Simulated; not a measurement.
# SC2H4, PBEsol: a self-consistent calculation at fixed positions

Program: an electronic-structure code (development build), plane waves with its own PAW datasets. The system is an isolated atom, molecule or cluster in a periodic box.

## Input

Lengths are in Å, energies in eV and positions fractional. Keys for the starting density, mixing and convergence are left out.

```yaml
crystal:
  lattice:
    - [12.524084, 0.0, 0.0]
    - [0.0, 14.184726, 0.0]
    - [0.0, 0.0, 14.132234]
  atoms:
    - { symbol: S, position: [0.464123634, 0.385661546, 0.45648965] }
    - { symbol: C, position: [0.51571624, 0.474486998, 0.542303263] }
    - { symbol: C, position: [0.534886988, 0.558480311, 0.502183126] }
    - { symbol: H, position: [0.436798694, 0.440863674, 0.387094017] }
    - { symbol: H, position: [0.509782527, 0.461775895, 0.612905983] }
    - { symbol: H, position: [0.563201306, 0.614338454, 0.553542743] }
    - { symbol: H, position: [0.534192197, 0.575478964, 0.426211642] }
kpoints:
  mp_grid: { grid: [1, 1, 1], shift: [0.0, 0.0, 0.0] }
magnetization:
  spin_polarized: false
scf:
  occupations: { method: gaussian, width: 0.1907 }
  lower_state_search: "off"
hamiltonian:
  pseudopotentials: { kind: paw }
  xc: pbesol
basis:
  ecutwfc: 420
```

## Result

- Free energy: -1439.7645 eV per cell, -205.6806 eV per atom (its zero depends on the PAW datasets)
- Energy extrapolated to zero smearing: -1439.7645 eV per cell
- Valence electrons: 18
- k-points at the start of the run: 1
- Spin: not polarised

Electrons near each atom are the smooth valence density's integral over a sphere (radii in Å: S 1.32, C 1.06, H 0.66). The spheres may overlap, only waves up to 11 Å⁻¹ are summed, and the values aren't ionic charges.

| Atom | Electrons |
|---|---|
| S 1 | 5.62 |
| C 2 | 4.46 |
| C 3 | 4.50 |
| H 4 | 0.80 |
| H 5 | 0.95 |
| H 6 | 0.81 |
| H 7 | 0.84 |

Long-wave Fourier components of the smooth valence density, as its integral over the cell times exp(-iG·r), in electrons:

| h k l | d, Å | Re | Im |
|---|---|---|---|
| 0 1 0 | 14.185 | -15.3 | -2.61 |
| 0 0 1 | 14.132 | -16.6 | -0.61 |
| 1 0 0 | 12.524 | -16.9 | 0.21 |
| 0 1 1 | 10.011 | 13.1 | 2.48 |
| 0 1 -1 | 10.011 | 15.0 | 2.07 |
| 1 1 0 | 9.388 | 12.8 | 2.01 |
| 1 -1 0 | 9.388 | 15.8 | -2.79 |
| 1 0 1 | 9.373 | 14.8 | 0.24 |
| 1 0 -1 | 9.373 | 16.2 | -0.78 |
| 1 1 1 | 7.820 | -10.4 | -1.54 |
| 1 1 -1 | 7.820 | -13.3 | -1.79 |
| 1 -1 1 | 7.820 | -14.9 | 2.14 |
| 1 -1 -1 | 7.820 | -14.3 | 2.92 |
| 0 2 0 | 7.092 | 8.86 | 3.25 |

This state isn't known to be the ground state.
